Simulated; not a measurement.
# K, r2SCAN: a self-consistent calculation at fixed positions

Program: an electronic-structure code (development build), plane waves with its own PAW datasets. The system is an isolated atom, molecule or cluster in a periodic box.

## Input

Lengths are in Å, energies in eV and positions fractional. Keys for the starting density, mixing and convergence are left out.

```yaml
crystal:
  lattice:
    - [8.436215, 0.0, 0.0]
    - [0.0, 11.427969, 0.0]
    - [0.0, 0.0, 11.466553]
  atoms:
    - { symbol: K, position: [0.002493, 0.055212, 0.599027] }
kpoints:
  mp_grid: { grid: [1, 1, 1], shift: [0.0, 0.0, 0.0] }
magnetization:
  spin_polarized: false
scf:
  occupations: { method: fermi_dirac, width: 0.0281 }
  lower_state_search: "off"
hamiltonian:
  pseudopotentials: { kind: paw }
  xc: r2scan
basis:
  ecutwfc: 500
```

## Result

- Free energy: -1541.5283 eV per cell, -1541.5283 eV per atom (its zero depends on the PAW datasets)
- Energy extrapolated to zero smearing: -1541.5088 eV per cell
- Valence electrons: 9
- k-points at the start of the run: 1
- Spin: not polarised

Electrons near each atom are the smooth valence density's integral over a sphere (radii in Å: K 1.40). The spheres may overlap, only waves up to 11 Å⁻¹ are summed, and the values aren't ionic charges.

| Atom | Electrons |
|---|---|
| K 1 | 7.78 |

Long-wave Fourier components of the smooth valence density, as its integral over the cell times exp(-iG·r), in electrons:

| h k l | d, Å | Re | Im |
|---|---|---|---|
| 0 0 1 | 11.467 | -6.81 | 4.88 |
| 0 1 0 | 11.428 | 7.88 | -2.85 |
| 1 0 0 | 8.436 | 7.84 | -0.12 |
| 0 1 1 | 8.094 | -4.47 | 6.52 |
| 0 1 -1 | 8.094 | -7.61 | -2.15 |
| 1 0 1 | 6.795 | -6.02 | 4.46 |
| 1 0 -1 | 6.795 | -6.16 | -4.27 |
| 1 1 0 | 6.787 | 7.01 | -2.66 |
| 1 -1 0 | 6.787 | 7.09 | 2.44 |
| 1 1 1 | 5.841 | -3.98 | 5.99 |
| 1 1 -1 | 5.841 | -6.95 | -1.85 |
| 1 -1 1 | 5.841 | -6.89 | 2.06 |
| 1 -1 -1 | 5.841 | -4.16 | -5.86 |
| 0 0 2 | 5.733 | 2.31 | -6.83 |

This state isn't known to be the ground state.
